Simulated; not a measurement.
# Si6Ir8Zn2, r2SCAN: a self-consistent calculation at fixed positions

Program: an electronic-structure code (development build), plane waves with its own PAW datasets. The cell is a known structure type with other elements put in, at an estimated volume. It was generated, and needn't be a real material.

## Input

Lengths are in Å, energies in eV and positions fractional. Keys for the starting density, mixing and convergence are left out.

```yaml
crystal:
  lattice:
    - [3.051885, 0.0, 0.0]
    - [0.0, 25.263785, 0.0]
    - [0.0, 0.0, 3.073468]
  atoms:
    - { symbol: Si, position: [0.0, 0.1224, 0.0] }
    - { symbol: Si, position: [0.0, 0.8776, 0.0] }
    - { symbol: Ir, position: [0.0, 0.30476, 0.0] }
    - { symbol: Ir, position: [0.0, 0.69524, 0.0] }
    - { symbol: Si, position: [0.0, 0.235, 0.5] }
    - { symbol: Si, position: [0.0, 0.765, 0.5] }
    - { symbol: Ir, position: [0.5, 0.80476, 0.0] }
    - { symbol: Ir, position: [0.5, 0.19524, 0.0] }
    - { symbol: Ir, position: [0.5, 0.91598, 0.5] }
    - { symbol: Ir, position: [0.5, 0.08402, 0.5] }
    - { symbol: Zn, position: [0.5, 0.5, 0.0] }
    - { symbol: Ir, position: [0.0, 0.41598, 0.5] }
    - { symbol: Ir, position: [0.0, 0.58402, 0.5] }
    - { symbol: Si, position: [0.5, 0.6224, 0.0] }
    - { symbol: Si, position: [0.5, 0.3776, 0.0] }
    - { symbol: Zn, position: [0.0, 0.0, 0.0] }
kpoints:
  mp_grid: { grid: [6, 1, 6], shift: [0.0, 0.0, 0.0] }
magnetization:
  spin_polarized: false
scf:
  occupations: { method: cold, width: 0.1945 }
  lower_state_search: "off"
hamiltonian:
  pseudopotentials: { kind: paw }
  xc: r2scan
basis:
  ecutwfc: 500
```

## Result

- Free energy: -106079.8619 eV per cell, -6629.9914 eV per atom (its zero depends on the PAW datasets)
- Energy extrapolated to zero smearing: -106079.8570 eV per cell
- Valence electrons: 184
- k-points at the start of the run: 16
- Spin: not polarised

Electrons near each atom are the smooth valence density's integral over a sphere (radii in Å: Si 1.40, Ir 1.40, Zn 1.40). The spheres may overlap, only waves up to 11 Å⁻¹ are summed, and the values aren't ionic charges.

| Atom | Electrons |
|---|---|
| Si 1 | 4.36 |
| Si 2 | 4.36 |
| Ir 3 | 16.22 |
| Ir 4 | 16.22 |
| Si 5 | 4.39 |
| Si 6 | 4.39 |
| Ir 7 | 16.53 |
| Ir 8 | 16.53 |
| Ir 9 | 16.27 |
| Ir 10 | 16.27 |
| Zn 11 | 10.95 |
| Ir 12 | 16.26 |
| Ir 13 | 16.26 |
| Si 14 | 4.34 |
| Si 15 | 4.34 |
| Zn 16 | 10.94 |

Long-wave Fourier components of the smooth valence density, as its integral over the cell times exp(-iG·r), in electrons:

| h k l | d, Å | Re | Im |
|---|---|---|---|
| 0 1 0 | 25.264 | 0.73 | 0.00 |
| 0 2 0 | 12.632 | -1.86 | 0.00 |
| 0 3 0 | 8.421 | -1.82 | 0.00 |
| 0 4 0 | 6.316 | -3.84 | 0.00 |
| 0 5 0 | 5.053 | 2.18 | 0.00 |
| 0 6 0 | 4.211 | -11.7 | 0.00 |
| 0 7 0 | 3.609 | -1.94 | 0.00 |
| 0 8 0 | 3.158 | -34.4 | 0.00 |
| 0 0 1 | 3.074 | 19.2 | 0.00 |
| 1 0 0 | 3.052 | 2.08 | 0.00 |
| 0 1 1 | 3.051 | -0.20 | 0.00 |
| 0 1 -1 | 3.051 | -0.20 | 0.00 |
| 1 1 0 | 3.030 | -28.4 | 0.00 |
| 1 -1 0 | 3.030 | -28.4 | 0.00 |

This state isn't known to be the ground state.
